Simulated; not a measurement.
# Cl2N2O4H8, RPBE: a self-consistent calculation at fixed positions

Program: an electronic-structure code (development build), plane waves with its own PAW datasets. The cell is disordered. It was generated, and needn't be a real material.

## Input

Lengths are in Å, energies in eV and positions fractional. Keys for the starting density, mixing and convergence are left out.

```yaml
crystal:
  lattice:
    - [5.878859, -0.194775, 0.21068]
    - [-0.483884, 5.205413, 0.384]
    - [0.084792, -0.186144, 5.10352]
  atoms:
    - { symbol: Cl, position: [0.033006, 0.415114, 0.905046] }
    - { symbol: Cl, position: [0.574164, 0.153575, 0.479875] }
    - { symbol: "N", position: [0.61049, 0.517882, 0.827928] }
    - { symbol: "N", position: [0.352155, 0.568736, 0.228909] }
    - { symbol: O, position: [0.913774, 0.005572, 0.206192] }
    - { symbol: O, position: [0.180208, 0.873474, 0.465593] }
    - { symbol: O, position: [0.8486, 0.941457, 0.778632] }
    - { symbol: O, position: [0.747401, 0.587539, 0.240966] }
    - { symbol: H, position: [0.896716, 0.641933, 0.570906] }
    - { symbol: H, position: [0.339413, 0.611149, 0.638007] }
    - { symbol: H, position: [0.30137, 0.782971, 0.903506] }
    - { symbol: H, position: [0.963188, 0.219478, 0.514876] }
    - { symbol: H, position: [0.579249, 0.853722, 0.052924] }
    - { symbol: H, position: [0.465828, 0.107292, 0.930546] }
    - { symbol: H, position: [0.23819, 0.323513, 0.534544] }
    - { symbol: H, position: [0.187933, 0.046619, 0.803339] }
kpoints:
  mp_grid: { grid: [3, 4, 4], shift: [0.5, 0.0, 0.0] }
magnetization:
  spin_polarized: false
scf:
  occupations: { method: fermi_dirac, width: 0.0598 }
  lower_state_search: "off"
hamiltonian:
  pseudopotentials: { kind: paw }
  xc: rpbe
basis:
  ecutwfc: 420
```

## Result

- Free energy: -5302.0305 eV per cell, -331.3769 eV per atom (its zero depends on the PAW datasets)
- Energy extrapolated to zero smearing: -5301.9649 eV per cell
- Valence electrons: 56
- k-points at the start of the run: 26
- Spin: not polarised

Electrons near each atom are the smooth valence density's integral over a sphere (radii in Å: Cl 1.28, N 1.02, O 0.95, H 0.66). The spheres may overlap, only waves up to 11 Å⁻¹ are summed, and the values aren't ionic charges.

| Atom | Electrons |
|---|---|
| Cl 1 | 5.95 |
| Cl 2 | 5.91 |
| N 3 | 4.08 |
| N 4 | 4.07 |
| O 5 | 5.14 |
| O 6 | 5.19 |
| O 7 | 5.20 |
| O 8 | 5.17 |
| H 9 | 0.35 |
| H 10 | 0.42 |
| H 11 | 0.41 |
| H 12 | 0.39 |
| H 13 | 0.37 |
| H 14 | 0.43 |
| H 15 | 0.42 |
| H 16 | 0.39 |

Long-wave Fourier components of the smooth valence density, as its integral over the cell times exp(-iG·r), in electrons:

| h k l | d, Å | Re | Im |
|---|---|---|---|
| 1 0 0 | 5.832 | 4.18 | 6.36 |
| 0 1 0 | 5.198 | 0.63 | 3.72 |
| 0 0 1 | 5.096 | -1.23 | -2.06 |
| 1 -1 0 | 4.145 | 5.40 | -0.19 |
| 1 0 1 | 3.953 | 3.12 | 5.06 |
| 1 0 -1 | 3.731 | 3.82 | 2.90 |
| 0 1 1 | 3.719 | -4.07 | 1.14 |
| 1 1 0 | 3.660 | 7.72 | 2.37 |
| 0 1 -1 | 3.564 | -9.95 | -0.92 |
| 1 -1 1 | 3.228 | 3.36 | 6.25 |
| 1 -1 -1 | 3.204 | 5.71 | 9.12 |
| 1 1 1 | 3.071 | -5.15 | -6.63 |
| 2 0 0 | 2.916 | -1.91 | 1.13 |
| 1 1 -1 | 2.883 | -2.26 | 0.58 |

This state isn't known to be the ground state.
